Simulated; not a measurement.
# Mn3Rh3As3, PBEsol: a self-consistent calculation at fixed positions

Program: an electronic-structure code (development build), plane waves with its own PAW datasets. The cell is a slab in vacuum. It was generated, and needn't be a real material.

## Input

Lengths are in Å, energies in eV and positions fractional. Keys for the starting density, mixing and convergence are left out.

```yaml
crystal:
  lattice:
    - [6.312189, 0.0, 0.0]
    - [0.08815, 3.667766, 0.0]
    - [0.0, 0.0, 14.506088]
  atoms:
    - { symbol: Mn, position: [0.655757, 0.475597, 0.264094] }
    - { symbol: Mn, position: [0.159391, 0.482136, 0.202599] }
    - { symbol: Mn, position: [0.52391, 0.494506, 0.047674] }
    - { symbol: Rh, position: [0.813768, 0.985909, 0.143986] }
    - { symbol: Rh, position: [0.329727, 0.968848, 0.325624] }
    - { symbol: Rh, position: [0.188115, 0.991583, 0.051726] }
    - { symbol: As, position: [0.940788, 0.493761, 0.04705] }
    - { symbol: As, position: [0.446593, 0.98108, 0.174932] }
    - { symbol: As, position: [0.952343, 0.975117, 0.292818] }
kpoints:
  mp_grid: { grid: [3, 5, 1], shift: [0.0, 0.0, 0.0] }
magnetization:
  spin_polarized: false
scf:
  occupations: { method: gaussian, width: 0.0374 }
  lower_state_search: "off"
hamiltonian:
  pseudopotentials: { kind: paw }
  xc: pbesol
basis:
  ecutwfc: 420
```

## Result

- Free energy: -45054.8665 eV per cell, -5006.0963 eV per atom (its zero depends on the PAW datasets)
- Energy extrapolated to zero smearing: -45054.8546 eV per cell
- Valence electrons: 141
- k-points at the start of the run: 8
- Spin: not polarised

Electrons near each atom are the smooth valence density's integral over a sphere (radii in Å: Mn 1.40, Rh 1.40, As 1.40). The spheres may overlap, only waves up to 11 Å⁻¹ are summed, and the values aren't ionic charges.

| Atom | Electrons |
|---|---|
| Mn 1 | 14.30 |
| Mn 2 | 14.46 |
| Mn 3 | 14.14 |
| Rh 4 | 16.65 |
| Rh 5 | 16.21 |
| Rh 6 | 16.38 |
| As 7 | 14.42 |
| As 8 | 14.66 |
| As 9 | 14.28 |

Long-wave Fourier components of the smooth valence density, as the integral over the cell of the density times exp(-iG·r), in electrons:

| h k l | d, Å | Re | Im |
|---|---|---|---|
| 0 0 1 | 14.506 | 52.3 | -97.8 |
| 0 0 2 | 7.253 | -22.6 | -36.9 |
| 1 0 0 | 6.310 | 3.43 | -7.06 |
| 1 0 1 | 5.787 | 2.02 | 0.31 |
| 1 0 -1 | 5.787 | 8.15 | 0.73 |
| 0 0 3 | 4.835 | 14.9 | -4.13 |
| 1 0 2 | 4.761 | 9.25 | -5.76 |
| 1 0 -2 | 4.761 | -0.99 | -0.33 |
| 1 0 3 | 3.838 | 0.17 | -10.5 |
| 1 0 -3 | 3.838 | 7.14 | -5.49 |
| 0 1 0 | 3.668 | 13.3 | 3.32 |
| 0 0 4 | 3.627 | 13.7 | -31.6 |
| 0 1 1 | 3.556 | -5.33 | -16.2 |
| 0 1 -1 | 3.556 | -10.9 | 14.9 |

This state isn't known to be the ground state. Spin polarisation was switched off, and a magnetic state may lie much lower.
